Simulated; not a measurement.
# As6Pt2, r2SCAN +U: a self-consistent calculation at fixed positions

Program: an electronic-structure code (development build), plane waves with its own PAW datasets. The cell is a known structure type with other elements put in, at an estimated volume. It was generated, and needn't be a real material.

## Input

Lengths are in Å, energies in eV and positions fractional. Keys for the starting density, mixing and convergence are left out.

```yaml
crystal:
  lattice:
    - [4.825674, 0.0, 0.0]
    - [-2.412837, 4.179158, 0.0]
    - [0.0, 0.0, 8.774144]
  atoms:
    - { symbol: As, position: [0.0, 0.0, 0.25] }
    - { symbol: As, position: [0.0, 0.0, 0.75] }
    - { symbol: Pt, position: [0.3333, 0.6667, 0.25] }
    - { symbol: Pt, position: [0.6666, 0.3333, 0.75] }
    - { symbol: As, position: [0.3333, 0.6667, 0.583] }
    - { symbol: As, position: [0.6666, 0.3333, 0.083] }
    - { symbol: As, position: [0.3333, 0.6667, 0.917] }
    - { symbol: As, position: [0.6667, 0.3334, 0.417] }
kpoints:
  mp_grid: { grid: [4, 4, 2], shift: [0.0, 0.0, 0.5] }
magnetization:
  spin_polarized: false
scf:
  occupations: { method: fermi_dirac }
  lower_state_search: "off"
hamiltonian:
  pseudopotentials: { kind: paw }
  xc: r2scan
  hubbard:
    projectors: all-electron-ortho-atomic
    sites: [{ species: Pt, l: d, u_eff: 6.69 }]
basis:
  ecutwfc: 500
```

## Result

- Free energy: -54251.3319 eV per cell, -6781.4165 eV per atom (its zero depends on the PAW datasets)
- Energy extrapolated to zero smearing: -54251.2645 eV per cell
- Valence electrons: 126
- k-points at the start of the run: 16
- Spin: not polarised

Electrons near each atom are the smooth valence density's integral over a sphere (radii in Å: As 1.40, Pt 1.40). The spheres may overlap, only waves up to 11 Å⁻¹ are summed, and the values aren't ionic charges.

| Atom | Electrons |
|---|---|
| As 1 | 13.66 |
| As 2 | 13.66 |
| Pt 3 | 16.92 |
| Pt 4 | 16.92 |
| As 5 | 13.58 |
| As 6 | 13.58 |
| As 7 | 13.58 |
| As 8 | 13.58 |

Eigenvalues of the Hubbard occupation matrices (for one spin):

- Pt 3 5d: 0.90 0.91 0.91 0.97 0.97
- Pt 4 5d: 0.90 0.91 0.91 0.97 0.97

Long-wave Fourier components of the smooth valence density, as its integral over the cell times exp(-iG·r), in electrons:

| h k l | d, Å | Re | Im |
|---|---|---|---|
| 0 0 2 | 4.387 | -28.1 | 0.00 |
| 0 1 0 | 4.179 | -13.8 | 0.00 |
| 1 0 0 | 4.179 | -13.8 | -0.01 |
| 1 -1 0 | 4.179 | -13.8 | -0.01 |
| 0 1 1 | 3.773 | 3.13 | 0.00 |
| 0 1 -1 | 3.773 | -3.11 | -0.01 |
| 1 0 1 | 3.773 | -3.12 | -0.01 |
| 1 0 -1 | 3.773 | 3.11 | 0.00 |
| 1 -1 1 | 3.773 | 3.12 | 0.00 |
| 1 -1 -1 | 3.773 | -3.12 | 0.00 |
| 0 1 2 | 3.026 | -19.0 | 0.00 |
| 0 1 -2 | 3.026 | -19.0 | 0.01 |
| 1 0 2 | 3.026 | -19.0 | 0.01 |
| 1 0 -2 | 3.026 | -19.0 | 0.00 |

This state isn't known to be the ground state.
